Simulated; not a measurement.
# SrMg, HSE06: a self-consistent calculation at fixed positions

Program: an electronic-structure code (development build), plane waves with its own PAW datasets. The cell is strained, with displaced atoms. It was generated, and needn't be a real material.

## Input

Lengths are in Å, energies in eV and positions fractional. Keys for the starting density, mixing and convergence are left out.

```yaml
crystal:
  lattice:
    - [3.975874, 0.074047, -0.070163]
    - [0.074047, 3.990308, 0.02856]
    - [-0.070163, 0.02856, 3.913195]
  atoms:
    - { symbol: Sr, position: [0.521146, 0.496319, 0.479479] }
    - { symbol: Mg, position: [0.025314, 0.991406, 0.989518] }
kpoints:
  mp_grid: { grid: [3, 3, 3], shift: [0, 0, 0] }
magnetization:
  spin_polarized: false
scf:
  occupations: { method: gaussian, width: 0.1374 }
hamiltonian:
  pseudopotentials: { kind: paw }
  xc: hse06
basis:
  ecutwfc: 420
```

## Result

The hybrid ran on the mesh above. Its free energy and density were then corrected to a 5×5×5 mesh, by adding the change that a PBE run showed between the two meshes.

- Free energy: -5470.7273 eV per cell, -2735.3636 eV per atom (its zero depends on the PAW datasets)
- Valence electrons: 20
- k-points at the start of the run: 14
- Spin: not polarised

Electrons near each atom are the smooth valence density's integral over a sphere (radii in Å: Sr 1.40, Mg 1.40). The spheres may overlap, only waves up to 11 Å⁻¹ are summed, and the values aren't ionic charges.

| Atom | Electrons |
|---|---|
| Sr 1 | 8.06 |
| Mg 2 | 8.89 |

Long-wave Fourier components of the smooth valence density, as its integral over the cell times exp(-iG·r), in electrons:

| h k l | d, Å | Re | Im |
|---|---|---|---|
| 0 1 0 | 3.988 | 1.90 | 0.29 |
| 1 0 0 | 3.972 | 1.87 | -0.46 |
| 0 0 1 | 3.911 | 1.98 | -0.25 |
| 1 1 0 | 2.869 | 11.1 | -1.19 |
| 1 0 -1 | 2.838 | 10.8 | -2.64 |
| 0 1 1 | 2.814 | 11.0 | 1.46 |
| 0 1 -1 | 2.771 | 11.0 | -0.52 |
| 1 -1 0 | 2.763 | 10.8 | -2.09 |
| 1 0 1 | 2.738 | 10.9 | -0.65 |
| 1 1 -1 | 2.330 | 2.92 | -0.28 |
| 1 1 1 | 2.297 | 2.97 | -0.30 |
| 1 -1 -1 | 2.296 | 2.87 | -0.80 |
| 1 -1 1 | 2.220 | 3.06 | -0.81 |
| 0 2 0 | 1.994 | 8.04 | 0.73 |

This state isn't known to be the ground state.
